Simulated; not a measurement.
# Lu4Pt6Si4, r2SCAN: a self-consistent calculation at fixed positions

Program: an electronic-structure code (development build), plane waves with its own PAW datasets. The cell is a known structure type with other elements put in, at an estimated volume. It was generated, and needn't be a real material.

## Input

Lengths are in Å, energies in eV and positions fractional. Keys for the starting density, mixing and convergence are left out.

```yaml
crystal:
  lattice:
    - [6.624832, 0.0, 0.0]
    - [0.0, 9.057701, 0.0]
    - [0.0, 0.0, 4.20772]
  atoms:
    - { symbol: Lu, position: [0.391, 0.16984, 0.0] }
    - { symbol: Lu, position: [0.609, 0.83016, 0.0] }
    - { symbol: Lu, position: [0.891, 0.33016, 0.0] }
    - { symbol: Lu, position: [0.109, 0.66984, 0.0] }
    - { symbol: Pt, position: [0.19141, 0.41333, 0.5] }
    - { symbol: Pt, position: [0.80859, 0.58667, 0.5] }
    - { symbol: Pt, position: [0.69141, 0.08667, 0.5] }
    - { symbol: Pt, position: [0.30859, 0.91333, 0.5] }
    - { symbol: Pt, position: [0.0, 0.0, 0.0] }
    - { symbol: Pt, position: [0.5, 0.5, 0.0] }
    - { symbol: Si, position: [0.0753, 0.1501, 0.5] }
    - { symbol: Si, position: [0.9247, 0.8499, 0.5] }
    - { symbol: Si, position: [0.5753, 0.3499, 0.5] }
    - { symbol: Si, position: [0.4247, 0.6501, 0.5] }
kpoints:
  mp_grid: { grid: [3, 2, 4], shift: [0.0, 0.5, 0.5] }
magnetization:
  spin_polarized: false
scf:
  occupations: { method: fermi_dirac }
  lower_state_search: "off"
hamiltonian:
  pseudopotentials: { kind: paw }
  xc: r2scan
basis:
  ecutwfc: 500
```

## Result

- Free energy: -136769.2884 eV per cell, -9769.2349 eV per atom (its zero depends on the PAW datasets)
- Energy extrapolated to zero smearing: -136769.2281 eV per cell
- Valence electrons: 224
- k-points at the start of the run: 4
- Spin: not polarised

Electrons near each atom are the smooth valence density's integral over a sphere (radii in Å: Lu 1.40, Pt 1.40, Si 1.40). The spheres may overlap, only waves up to 11 Å⁻¹ are summed, and the values aren't ionic charges.

| Atom | Electrons |
|---|---|
| Lu 1 | 22.86 |
| Lu 2 | 22.86 |
| Lu 3 | 22.86 |
| Lu 4 | 22.86 |
| Pt 5 | 17.05 |
| Pt 6 | 17.05 |
| Pt 7 | 17.05 |
| Pt 8 | 17.05 |
| Pt 9 | 17.14 |
| Pt 10 | 17.14 |
| Si 11 | 3.62 |
| Si 12 | 3.62 |
| Si 13 | 3.62 |
| Si 14 | 3.62 |

Long-wave Fourier components of the smooth valence density, as its integral over the cell times exp(-iG·r), in electrons:

| h k l | d, Å | Re | Im |
|---|---|---|---|
| 1 1 0 | 5.347 | -15.2 | 0.00 |
| 1 -1 0 | 5.347 | -15.2 | 0.00 |
| 0 2 0 | 4.529 | 8.06 | 0.00 |
| 0 0 1 | 4.208 | 44.5 | 0.00 |
| 1 2 0 | 3.739 | -1.36 | 0.00 |
| 1 -2 0 | 3.739 | 1.36 | 0.00 |
| 2 0 0 | 3.312 | 6.32 | 0.00 |
| 1 1 1 | 3.307 | 8.54 | 0.00 |
| 1 1 -1 | 3.307 | 8.54 | 0.00 |
| 1 -1 1 | 3.307 | 8.54 | 0.00 |
| 1 -1 -1 | 3.307 | 8.54 | 0.00 |
| 2 1 0 | 3.111 | 41.3 | 0.00 |
| 2 -1 0 | 3.111 | -41.3 | 0.00 |
| 0 2 1 | 3.083 | -34.0 | 0.00 |

This state isn't known to be the ground state.
